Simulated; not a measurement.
# S4Li2Nb2, PBE: a self-consistent calculation at fixed positions

Program: an electronic-structure code (development build), plane waves with its own PAW datasets. The cell matches entry 1538423 of the Crystallography Open Database, at 1.034 times its volume per atom.

## Input

Lengths are in Å, energies in eV and positions fractional. Keys for the starting density, mixing and convergence are left out.

```yaml
crystal:
  lattice:
    - [1.683992, 2.916759, 0.0]
    - [-1.683992, 2.916759, 0.0]
    - [0.0, 0.0, 13.043229]
  atoms:
    - { symbol: S, position: [0.3333, 0.3334, 0.128] }
    - { symbol: S, position: [0.6666, 0.6667, 0.628] }
    - { symbol: S, position: [0.3333, 0.3334, 0.372] }
    - { symbol: S, position: [0.6667, 0.6667, 0.872] }
    - { symbol: Li, position: [0.0, 0.0, 0.0] }
    - { symbol: Li, position: [0.0, 0.0, 0.5] }
    - { symbol: Nb, position: [0.0, 0.0, 0.25] }
    - { symbol: Nb, position: [0.0, 0.0, 0.75] }
kpoints:
  mp_grid: { grid: [6, 6, 2], shift: [0.0, 0.0, 0.5] }
magnetization:
  spin_polarized: false
scf:
  occupations: { method: fermi_dirac }
  lower_state_search: "off"
hamiltonian:
  pseudopotentials: { kind: paw }
  xc: pbe
basis:
  ecutwfc: 420
```

## Result

- Free energy: -13132.9091 eV per cell, -1641.6136 eV per atom (its zero depends on the PAW datasets)
- Energy extrapolated to zero smearing: -13132.9081 eV per cell
- Valence electrons: 56
- k-points at the start of the run: 21
- Spin: not polarised

Electrons near each atom are the smooth valence density's integral over a sphere (radii in Å: S 1.32, Li 1.40, Nb 1.40). The spheres may overlap, only waves up to 11 Å⁻¹ are summed, and the values aren't ionic charges.

| Atom | Electrons |
|---|---|
| S 1 | 5.52 |
| S 2 | 5.52 |
| S 3 | 5.52 |
| S 4 | 5.52 |
| Li 5 | 2.82 |
| Li 6 | 2.82 |
| Nb 7 | 11.42 |
| Nb 8 | 11.42 |

Long-wave Fourier components of the smooth valence density, as its integral over the cell times exp(-iG·r), in electrons:

| h k l | d, Å | Re | Im |
|---|---|---|---|
| 0 0 2 | 6.522 | -17.8 | 0.00 |
| 0 0 4 | 3.261 | 6.55 | 0.00 |
| 0 1 0 | 2.917 | 11.7 | 0.00 |
| 1 0 0 | 2.917 | 11.7 | 0.00 |
| 1 1 0 | 2.917 | 11.7 | 0.00 |
| 0 1 1 | 2.846 | -5.95 | 0.00 |
| 0 1 -1 | 2.846 | 5.95 | 0.00 |
| 1 0 1 | 2.846 | -5.95 | 0.00 |
| 1 0 -1 | 2.846 | 5.95 | 0.00 |
| 1 1 1 | 2.846 | 5.95 | 0.00 |
| 1 1 -1 | 2.846 | -5.95 | 0.00 |
| 0 1 2 | 2.663 | -8.04 | 0.00 |
| 0 1 -2 | 2.663 | -8.04 | 0.00 |
| 1 1 2 | 2.663 | -8.04 | 0.00 |

This state isn't known to be the ground state.
